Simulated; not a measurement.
# F5ClPdCs2, a composed functional: a self-consistent calculation at fixed positions

Program: an electronic-structure code (development build), plane waves with its own PAW datasets. The cell is a crystal's, with a point defect. It was generated, and needn't be a real material.

## Input

Lengths are in Å, energies in eV and positions fractional. Keys for the starting density, mixing and convergence are left out.

```yaml
crystal:
  lattice:
    - [-0.038027, 4.822748, 4.281182]
    - [4.547491, -0.162709, 4.405864]
    - [4.46539, 4.86533, -0.080608]
  atoms:
    - { symbol: F, position: [0.761746, 0.24374, 0.243464] }
    - { symbol: F, position: [0.233899, 0.789659, 0.20129] }
    - { symbol: F, position: [0.206414, 0.746948, 0.774889] }
    - { symbol: F, position: [0.803369, 0.20299, 0.80572] }
    - { symbol: F, position: [0.210088, 0.214257, 0.80192] }
    - { symbol: Cl, position: [0.778516, 0.806812, 0.195504] }
    - { symbol: Pd, position: [0.01293, 0.036191, 0.95966] }
    - { symbol: Cs, position: [0.264493, 0.212405, 0.252735] }
    - { symbol: Cs, position: [0.766514, 0.746897, 0.719021] }
kpoints:
  mp_grid: { grid: [4, 4, 4], shift: [0.0, 0.5, 0.0] }
magnetization:
  spin_polarized: false
scf:
  occupations: { method: methfessel_paxton, width: 0.0186 }
  lower_state_search: "off"
hamiltonian:
  pseudopotentials: { kind: paw }
  xc:
    exchange: { pbe: { weight: 1.0, kappa: 0.519, mu: 0.197 } }
    correlation: { pbe: { weight: 1.0, beta: 0.0818 } }
basis:
  ecutwfc: 420
```

## Result

- Free energy: -23302.8287 eV per cell, -2589.2032 eV per atom (its zero depends on the PAW datasets)
- Energy extrapolated to zero smearing: -23302.8287 eV per cell
- Valence electrons: 78
- k-points at the start of the run: 32
- Spin: not polarised

Electrons near each atom are the smooth valence density's integral over a sphere (radii in Å: F 0.96, Cl 1.28, Pd 1.40, Cs 1.40). The spheres may overlap, only waves up to 11 Å⁻¹ are summed, and the values aren't ionic charges.

| Atom | Electrons |
|---|---|
| F 1 | 6.55 |
| F 2 | 6.59 |
| F 3 | 6.56 |
| F 4 | 6.73 |
| F 5 | 6.92 |
| Cl 6 | 6.51 |
| Pd 7 | 18.66 |
| Cs 8 | 6.69 |
| Cs 9 | 6.69 |

Long-wave Fourier components of the smooth valence density, as its integral over the cell times exp(-iG·r), in electrons:

| h k l | d, Å | Re | Im |
|---|---|---|---|
| 0 1 0 | 5.443 | 23.3 | -4.06 |
| 0 0 1 | 5.319 | 22.8 | 4.17 |
| 1 0 0 | 5.252 | 22.7 | -2.15 |
| 1 1 1 | 5.204 | 19.6 | -2.31 |
| 1 0 1 | 4.920 | 16.9 | 5.08 |
| 0 1 1 | 4.524 | 15.4 | -2.25 |
| 1 1 0 | 4.381 | 18.0 | -4.34 |
| 1 -1 0 | 3.373 | 7.69 | 1.66 |
| 0 1 -1 | 3.346 | 11.9 | -5.09 |
| 1 1 2 | 3.289 | 7.54 | 4.54 |
| 2 1 1 | 3.203 | 10.9 | 1.99 |
| 1 2 1 | 3.162 | 9.31 | -3.81 |
| 1 0 -1 | 3.133 | 9.94 | -8.88 |
| 1 -1 1 | 2.972 | 5.61 | 8.10 |

This state isn't known to be the ground state.
